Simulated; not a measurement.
# SeV2Cl6, r2SCAN0: a self-consistent calculation at fixed positions

Program: an electronic-structure code (development build), plane waves with its own PAW datasets. The cell is a known structure type with other elements put in, at an estimated volume. It was generated, and needn't be a real material.

## Input

Lengths are in Å, energies in eV and positions fractional. Keys for the starting density, mixing and convergence are left out.

```yaml
crystal:
  lattice:
    - [0.0, 4.739273, 4.739273]
    - [4.739273, 0.0, 4.739273]
    - [4.739273, 4.739273, 0.0]
  atoms:
    - { symbol: Se, position: [0.0, 0.0, 0.0] }
    - { symbol: V, position: [0.25, 0.25, 0.25] }
    - { symbol: V, position: [0.75, 0.75, 0.75] }
    - { symbol: Cl, position: [0.765, 0.235, 0.235] }
    - { symbol: Cl, position: [0.235, 0.765, 0.235] }
    - { symbol: Cl, position: [0.235, 0.765, 0.765] }
    - { symbol: Cl, position: [0.765, 0.235, 0.765] }
    - { symbol: Cl, position: [0.235, 0.235, 0.765] }
    - { symbol: Cl, position: [0.765, 0.765, 0.235] }
kpoints:
  mp_grid: { grid: [2, 2, 2], shift: [0, 0, 0] }
magnetization:
  spin_polarized: false
scf:
  occupations: { method: fermi_dirac }
hamiltonian:
  pseudopotentials: { kind: paw }
  xc: r2scan0
basis:
  ecutwfc: 500
```

## Result

The hybrid ran on the mesh above. Its free energy and density were then corrected to a 4×4×4 mesh, by adding the change that an r2SCAN run showed between the two meshes.

- Free energy: -17802.8999 eV per cell, -1978.1000 eV per atom (its zero depends on the PAW datasets)
- Valence electrons: 84
- k-points at the start of the run: 3
- Spin: not polarised

Electrons near each atom are the smooth valence density's integral over a sphere (radii in Å: Se 1.40, V 1.40, Cl 1.28). The spheres may overlap, only waves up to 11 Å⁻¹ are summed, and the values aren't ionic charges.

| Atom | Electrons |
|---|---|
| Se 1 | 15.60 |
| V 2 | 11.60 |
| V 3 | 11.60 |
| Cl 4 | 6.30 |
| Cl 5 | 6.30 |
| Cl 6 | 6.30 |
| Cl 7 | 6.30 |
| Cl 8 | 6.30 |
| Cl 9 | 6.30 |

Long-wave Fourier components of the smooth valence density, as its integral over the cell times exp(-iG·r), in electrons:

| h k l | d, Å | Re | Im |
|---|---|---|---|
| 0 0 1 | 5.472 | 16.9 | 0.00 |
| 0 1 0 | 5.472 | 16.9 | 0.00 |
| 1 0 0 | 5.472 | 16.9 | 0.00 |
| 1 1 1 | 5.472 | 16.9 | 0.00 |
| 0 1 1 | 4.739 | 2.78 | 0.00 |
| 1 0 1 | 4.739 | 2.78 | 0.00 |
| 1 1 0 | 4.739 | 2.78 | 0.00 |
| 1 2 1 | 3.351 | 21.5 | 0.00 |
| 2 1 1 | 3.351 | 21.5 | 0.00 |
| 0 1 -1 | 3.351 | 21.5 | 0.00 |
| 1 0 -1 | 3.351 | 21.5 | 0.00 |
| 1 1 2 | 3.351 | 21.5 | 0.00 |
| 1 -1 0 | 3.351 | 21.5 | 0.00 |
| 0 1 2 | 2.858 | 9.70 | 0.00 |

This state isn't known to be the ground state.
